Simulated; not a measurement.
# KMgF3GdBi2O4I, a composed functional: a self-consistent calculation at fixed positions

Program: an electronic-structure code (development build), plane waves with its own PAW datasets. The cell is a stack of two films. It was generated, and needn't be a real material.

## Input

Lengths are in Å, energies in eV and positions fractional. Keys for the starting density, mixing and convergence are left out.

```yaml
crystal:
  lattice:
    - [3.877055, 0.007894, 0.069805]
    - [-0.007894, -3.847496, -0.128494]
    - [0.248367, 0.457186, 13.889724]
  atoms:
    - { symbol: K, position: [0.365624, 0.276039, 0.073637] }
    - { symbol: Mg, position: [0.86738, 0.772404, 0.215386] }
    - { symbol: F, position: [0.865456, 0.763946, 0.071246] }
    - { symbol: F, position: [0.852092, 0.251236, 0.215229] }
    - { symbol: F, position: [0.346008, 0.767542, 0.215635] }
    - { symbol: Gd, position: [0.529959, 0.090417, 0.720099] }
    - { symbol: Bi, position: [0.008307, 0.601083, 0.549757] }
    - { symbol: Bi, position: [0.025937, 0.614834, 0.898909] }
    - { symbol: O, position: [0.511693, 0.611079, 0.62709] }
    - { symbol: O, position: [0.01535, 0.114017, 0.626559] }
    - { symbol: O, position: [0.524584, 0.603004, 0.822883] }
    - { symbol: O, position: [0.017866, 0.082851, 0.820833] }
    - { symbol: I, position: [0.530604, 0.105972, 0.387172] }
kpoints:
  mp_grid: { grid: [5, 5, 2], shift: [0.0, 0.5, 0.5] }
magnetization:
  spin_polarized: false
scf:
  occupations: { method: methfessel_paxton, width: 0.0271 }
  lower_state_search: standard
hamiltonian:
  pseudopotentials: { kind: paw }
  xc: { exchange: r2scan, correlation: pbesol }
basis:
  ecutwfc: 500
```

## Result

- Free energy: -49938.2808 eV per cell, -3841.4062 eV per atom (its zero depends on the PAW datasets)
- Energy extrapolated to zero smearing: -49938.2806 eV per cell
- Valence electrons: 129
- k-points at the start of the run: 25
- Spin: not polarised

Electrons near each atom are the smooth valence density's integral over a sphere (radii in Å: K 1.40, Mg 1.40, F 0.96, Gd 1.40, Bi 1.40, O 0.95, I 1.40). The spheres may overlap, only waves up to 11 Å⁻¹ are summed, and the values aren't ionic charges.

| Atom | Electrons |
|---|---|
| K 1 | 7.88 |
| Mg 2 | 10.10 |
| F 3 | 6.78 |
| F 4 | 6.83 |
| F 5 | 6.82 |
| Gd 6 | 15.94 |
| Bi 7 | 12.74 |
| Bi 8 | 12.81 |
| O 9 | 5.80 |
| O 10 | 5.80 |
| O 11 | 5.76 |
| O 12 | 5.76 |
| I 13 | 15.16 |

Long-wave Fourier components of the smooth valence density, as its integral over the cell times exp(-iG·r), in electrons:

| h k l | d, Å | Re | Im |
|---|---|---|---|
| 0 0 1 | 13.860 | -2.09 | 8.49 |
| 0 0 2 | 6.930 | -17.2 | -9.46 |
| 0 0 3 | 4.620 | -8.50 | 4.95 |
| 1 0 0 | 3.875 | 0.38 | 8.33 |
| 0 1 0 | 3.841 | 6.66 | 6.05 |
| 1 0 1 | 3.767 | 16.6 | -2.48 |
| 0 1 -1 | 3.766 | -10.8 | 12.4 |
| 1 0 -1 | 3.698 | 5.41 | -0.33 |
| 0 1 1 | 3.640 | -4.06 | 5.15 |
| 0 0 4 | 3.465 | -9.42 | 2.65 |
| 0 1 -2 | 3.458 | -22.6 | 1.49 |
| 1 0 2 | 3.435 | 16.2 | -13.2 |
| 1 0 -2 | 3.332 | 12.1 | -1.30 |
| 0 1 2 | 3.269 | -12.4 | 6.77 |

This state isn't known to be the ground state.
